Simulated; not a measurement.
# O8W2K4, a composed functional: a self-consistent calculation at fixed positions

Program: an electronic-structure code (development build), plane waves with its own PAW datasets. The cell is strained, with displaced atoms. It was generated, and needn't be a real material.

## Input

Lengths are in Å, energies in eV and positions fractional. Keys for the starting density, mixing and convergence are left out.

```yaml
crystal:
  lattice:
    - [-0.060964, 6.162786, -0.141919]
    - [6.233021, -3.143255, 0.111596]
    - [3.26878, 0.124963, -6.948976]
  atoms:
    - { symbol: O, position: [0.331075, 0.676364, 0.620817] }
    - { symbol: O, position: [0.666776, 0.327076, 0.371679] }
    - { symbol: W, position: [0.175371, 0.34519, 0.777489] }
    - { symbol: W, position: [0.822546, 0.647548, 0.230403] }
    - { symbol: O, position: [0.086855, 0.166531, 0.649185] }
    - { symbol: O, position: [0.919212, 0.832737, 0.351903] }
    - { symbol: O, position: [0.375912, 0.275934, 0.928877] }
    - { symbol: O, position: [0.097278, 0.717818, 0.078935] }
    - { symbol: O, position: [0.619765, 0.710282, 0.076558] }
    - { symbol: O, position: [0.902899, 0.281235, 0.924509] }
    - { symbol: K, position: [0.842935, 0.689445, 0.743858] }
    - { symbol: K, position: [0.158855, 0.309017, 0.256539] }
    - { symbol: K, position: [0.514363, 0.02111, 0.763847] }
    - { symbol: K, position: [0.484716, 0.979881, 0.235776] }
kpoints:
  mp_grid: { grid: [4, 3, 3], shift: [0.5, 0.0, 0.0] }
magnetization:
  spin_polarized: false
scf:
  occupations: { method: gaussian, width: 0.0167 }
  lower_state_search: "off"
hamiltonian:
  pseudopotentials: { kind: paw }
  xc: { exchange: r2scan, correlation: pbe }
basis:
  ecutwfc: 500
```

## Result

- Free energy: -31521.2866 eV per cell, -2251.5205 eV per atom (its zero depends on the PAW datasets)
- Energy extrapolated to zero smearing: -31521.2866 eV per cell
- Valence electrons: 112
- k-points at the start of the run: 18
- Spin: not polarised

Electrons near each atom are the smooth valence density's integral over a sphere (radii in Å: O 0.95, W 1.40, K 1.40). The spheres may overlap, only waves up to 11 Å⁻¹ are summed, and the values aren't ionic charges.

| Atom | Electrons |
|---|---|
| O 1 | 5.68 |
| O 2 | 5.74 |
| W 3 | 13.78 |
| W 4 | 13.92 |
| O 5 | 5.80 |
| O 6 | 5.81 |
| O 7 | 5.73 |
| O 8 | 5.78 |
| O 9 | 5.73 |
| O 10 | 5.79 |
| K 11 | 7.83 |
| K 12 | 7.84 |
| K 13 | 7.83 |
| K 14 | 7.84 |

Long-wave Fourier components of the smooth valence density, as its integral over the cell times exp(-iG·r), in electrons:

| h k l | d, Å | Re | Im |
|---|---|---|---|
| 0 0 1 | 6.965 | 9.86 | -0.56 |
| 0 1 1 | 5.704 | 12.8 | -0.09 |
| 0 1 0 | 5.627 | -7.77 | -0.35 |
| 1 -1 0 | 5.488 | 8.85 | -0.91 |
| 1 0 0 | 5.319 | 8.39 | -0.38 |
| 1 0 1 | 4.816 | 16.0 | 0.03 |
| 1 -1 -1 | 4.703 | 17.4 | 0.11 |
| 1 -1 1 | 4.003 | -16.9 | 0.27 |
| 1 0 -1 | 3.812 | -16.4 | -0.48 |
| 0 1 2 | 3.749 | 20.8 | -0.02 |
| 0 1 -1 | 3.685 | -17.8 | -1.52 |
| 0 0 2 | 3.482 | -29.6 | 0.46 |
| 1 -2 -1 | 3.435 | -9.04 | -0.56 |
| 1 1 1 | 3.391 | -9.59 | -0.72 |

This state isn't known to be the ground state.
